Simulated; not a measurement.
# B2Co3Hf, r2SCAN: a self-consistent calculation at fixed positions

Program: an electronic-structure code (development build), plane waves with its own PAW datasets. The cell is strained, with displaced atoms. It was generated, and needn't be a real material.

## Input

Lengths are in Å, energies in eV and positions fractional. Keys for the starting density, mixing and convergence are left out.

```yaml
crystal:
  lattice:
    - [2.430743, 4.185652, 0.022149]
    - [-2.485178, 4.217081, -0.003172]
    - [0.015883, 0.006873, 3.046467]
  atoms:
    - { symbol: B, position: [0.307584, 0.328396, 0.97456] }
    - { symbol: B, position: [0.680331, 0.700043, 0.038951] }
    - { symbol: Co, position: [0.485438, 0.523369, 0.520465] }
    - { symbol: Co, position: [0.46907, 0.012726, 0.461335] }
    - { symbol: Co, position: [0.996717, 0.463269, 0.56248] }
    - { symbol: Hf, position: [0.998299, 0.988836, 0.019983] }
kpoints:
  mp_grid: { grid: [4, 4, 6], shift: [0.0, 0.0, 0.5] }
magnetization:
  spin_polarized: false
scf:
  occupations: { method: fermi_dirac, width: 0.0287 }
  lower_state_search: "off"
hamiltonian:
  pseudopotentials: { kind: paw }
  xc: r2scan
basis:
  ecutwfc: 500
```

## Result

- Free energy: -31442.5669 eV per cell, -5240.4278 eV per atom (its zero depends on the PAW datasets)
- Energy extrapolated to zero smearing: -31442.5622 eV per cell
- Valence electrons: 83
- k-points at the start of the run: 48
- Spin: not polarised

Electrons near each atom are the smooth valence density's integral over a sphere (radii in Å: B 1.15, Co 1.39, Hf 1.40). The spheres may overlap, only waves up to 11 Å⁻¹ are summed, and the values aren't ionic charges.

| Atom | Electrons |
|---|---|
| B 1 | 3.25 |
| B 2 | 3.16 |
| Co 3 | 17.29 |
| Co 4 | 17.72 |
| Co 5 | 17.72 |
| Hf 6 | 23.93 |

Long-wave Fourier components of the smooth valence density, as its integral over the cell times exp(-iG·r), in electrons:

| h k l | d, Å | Re | Im |
|---|---|---|---|
| 0 1 0 | 4.267 | 5.18 | -0.76 |
| 1 0 0 | 4.219 | 5.03 | -3.69 |
| 1 1 0 | 4.201 | 3.92 | -4.25 |
| 0 0 1 | 3.046 | -16.7 | 1.15 |
| 0 1 -1 | 2.487 | 23.4 | 13.1 |
| 1 0 1 | 2.483 | 25.6 | 6.85 |
| 1 1 1 | 2.472 | 24.0 | 3.91 |
| 0 1 1 | 2.471 | 25.5 | -7.59 |
| 1 1 -1 | 2.461 | 22.5 | 7.56 |
| 1 -1 0 | 2.458 | 5.77 | 1.32 |
| 1 0 -1 | 2.457 | 25.6 | -0.74 |
| 1 2 0 | 2.447 | 4.09 | 9.03 |
| 2 1 0 | 2.420 | 5.04 | 1.28 |
| 0 2 0 | 2.133 | 40.6 | 1.96 |

This state isn't known to be the ground state.
